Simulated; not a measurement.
# PdPtF6, PBE: a self-consistent calculation at fixed positions

Program: an electronic-structure code (development build), plane waves with its own PAW datasets. The cell is strained, with displaced atoms. It was generated, and needn't be a real material.

## Input

Lengths are in Å, energies in eV and positions fractional. Keys for the starting density, mixing and convergence are left out.

```yaml
crystal:
  lattice:
    - [5.037694, -0.050168, 0.005497]
    - [-2.562294, 4.334574, -0.007019]
    - [0.034171, -2.87766, 4.722028]
  atoms:
    - { symbol: Pd, position: [0.019612, 0.990336, 0.003301] }
    - { symbol: Pt, position: [0.490902, 0.982202, 0.447838] }
    - { symbol: F, position: [0.192273, 0.094149, 0.643245] }
    - { symbol: F, position: [0.626955, 0.945391, 0.802279] }
    - { symbol: F, position: [0.862492, 0.446032, 0.747107] }
    - { symbol: F, position: [0.613214, 0.768144, 0.228927] }
    - { symbol: F, position: [0.443753, 0.17381, 0.237928] }
    - { symbol: F, position: [0.105632, 0.549451, 0.287195] }
kpoints:
  mp_grid: { grid: [4, 5, 4], shift: [0.5, 0.5, 0.0] }
magnetization:
  spin_polarized: false
scf:
  occupations: { method: fermi_dirac }
  lower_state_search: "off"
hamiltonian:
  pseudopotentials: { kind: paw }
  xc: pbe
basis:
  ecutwfc: 420
```

## Result

- Free energy: -24334.4111 eV per cell, -3041.8014 eV per atom (its zero depends on the PAW datasets)
- Energy extrapolated to zero smearing: -24334.3127 eV per cell
- Valence electrons: 78
- k-points at the start of the run: 40
- Spin: not polarised

Electrons near each atom are the smooth valence density's integral over a sphere (radii in Å: Pd 1.40, Pt 1.40, F 0.96). The spheres may overlap, only waves up to 11 Å⁻¹ are summed, and the values aren't ionic charges.

| Atom | Electrons |
|---|---|
| Pd 1 | 17.01 |
| Pt 2 | 18.83 |
| F 3 | 6.69 |
| F 4 | 6.62 |
| F 5 | 6.72 |
| F 6 | 7.12 |
| F 7 | 6.74 |
| F 8 | 6.79 |

Long-wave Fourier components of the smooth valence density, as the integral over the cell of the density times exp(-iG·r), in electrons:

| h k l | d, Å | Re | Im |
|---|---|---|---|
| 0 0 1 | 4.719 | -0.81 | -6.08 |
| 1 -1 0 | 4.187 | -5.41 | -1.79 |
| 1 0 0 | 4.125 | -2.96 | -1.09 |
| 0 1 -1 | 4.124 | -3.78 | 0.84 |
| 1 -1 1 | 3.734 | 24.3 | 3.54 |
| 1 0 -1 | 3.681 | 25.9 | -5.62 |
| 0 1 0 | 3.677 | 28.0 | 1.28 |
| 1 -1 -1 | 2.751 | 16.5 | -1.44 |
| 0 1 -2 | 2.738 | 24.4 | -1.03 |
| 1 0 1 | 2.737 | 10.3 | 13.3 |
| 2 -1 0 | 2.518 | 6.19 | -9.49 |
| 1 -2 1 | 2.517 | 4.34 | -4.83 |
| 1 1 -1 | 2.474 | 7.51 | -2.27 |
| 1 -1 2 | 2.382 | 3.25 | -15.2 |

This state isn't known to be the ground state.
